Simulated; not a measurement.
# Te6Cr2C2, a composed functional: a self-consistent calculation at fixed positions

Program: an electronic-structure code (development build), plane waves with its own PAW datasets. The cell is a known structure type with other elements put in, then strained and with its atoms displaced. It was generated, and needn't be a real material.

## Input

Lengths are in Å, energies in eV and positions fractional. Keys for the starting density, mixing and convergence are left out.

```yaml
crystal:
  lattice:
    - [6.464401, 0.059012, 0.022285]
    - [-3.181094, 5.660635, -0.126922]
    - [-3.192862, 1.733407, 6.42304]
  atoms:
    - { symbol: Te, position: [0.913189, 0.723559, 0.750773] }
    - { symbol: Te, position: [0.278646, 0.45478, 0.741109] }
    - { symbol: Te, position: [0.552949, 0.09215, 0.74024] }
    - { symbol: Te, position: [0.089246, 0.275699, 0.249059] }
    - { symbol: Te, position: [0.710003, 0.542338, 0.254359] }
    - { symbol: Te, position: [0.444164, 0.905824, 0.255269] }
    - { symbol: Cr, position: [0.327123, 0.676958, 0.98653] }
    - { symbol: Cr, position: [0.667788, 0.330727, 0.001985] }
    - { symbol: C, position: [0.054566, 0.938743, 0.174871] }
    - { symbol: C, position: [0.940072, 0.065031, 0.817107] }
kpoints:
  mp_grid: { grid: [4, 3, 3], shift: [0.0, 0.0, 0.5] }
magnetization:
  spin_polarized: false
scf:
  occupations: { method: gaussian, width: 0.1024 }
  lower_state_search: "off"
hamiltonian:
  pseudopotentials: { kind: paw }
  xc: { exchange: r2scan, correlation: pbesol }
basis:
  ecutwfc: 500
```

## Result

- Free energy: -49295.4338 eV per cell, -4929.5434 eV per atom (its zero depends on the PAW datasets)
- Energy extrapolated to zero smearing: -49295.4243 eV per cell
- Valence electrons: 132
- k-points at the start of the run: 19
- Spin: not polarised

Electrons near each atom are the smooth valence density's integral over a sphere (radii in Å: Te 1.40, Cr 1.40, C 1.06). The spheres may overlap, only waves up to 11 Å⁻¹ are summed, and the values aren't ionic charges.

| Atom | Electrons |
|---|---|
| Te 1 | 14.11 |
| Te 2 | 14.09 |
| Te 3 | 14.10 |
| Te 4 | 14.09 |
| Te 5 | 14.07 |
| Te 6 | 14.08 |
| Cr 7 | 13.45 |
| Cr 8 | 13.40 |
| C 9 | 3.27 |
| C 10 | 3.28 |

Long-wave Fourier components of the smooth valence density, as its integral over the cell times exp(-iG·r), in electrons:

| h k l | d, Å | Re | Im |
|---|---|---|---|
| 0 0 1 | 6.469 | 26.0 | 0.96 |
| 0 1 0 | 5.518 | -12.9 | 0.11 |
| 1 0 0 | 5.417 | -13.4 | -0.68 |
| 1 -1 -1 | 5.321 | -12.9 | 0.56 |
| 1 0 -1 | 4.921 | -9.15 | -0.48 |
| 1 -1 0 | 4.891 | -11.4 | -0.24 |
| 0 1 1 | 4.820 | -11.2 | 0.30 |
| 0 1 -1 | 3.768 | -5.06 | 0.71 |
| 1 0 1 | 3.659 | -4.89 | 0.54 |
| 1 -1 -2 | 3.613 | -8.14 | -0.11 |
| 1 1 0 | 3.296 | -1.74 | -0.30 |
| 1 -2 -1 | 3.244 | -7.84 | 0.90 |
| 0 0 2 | 3.234 | -42.6 | 0.12 |
| 2 -1 -1 | 3.232 | -3.49 | 0.06 |

This state isn't known to be the ground state.
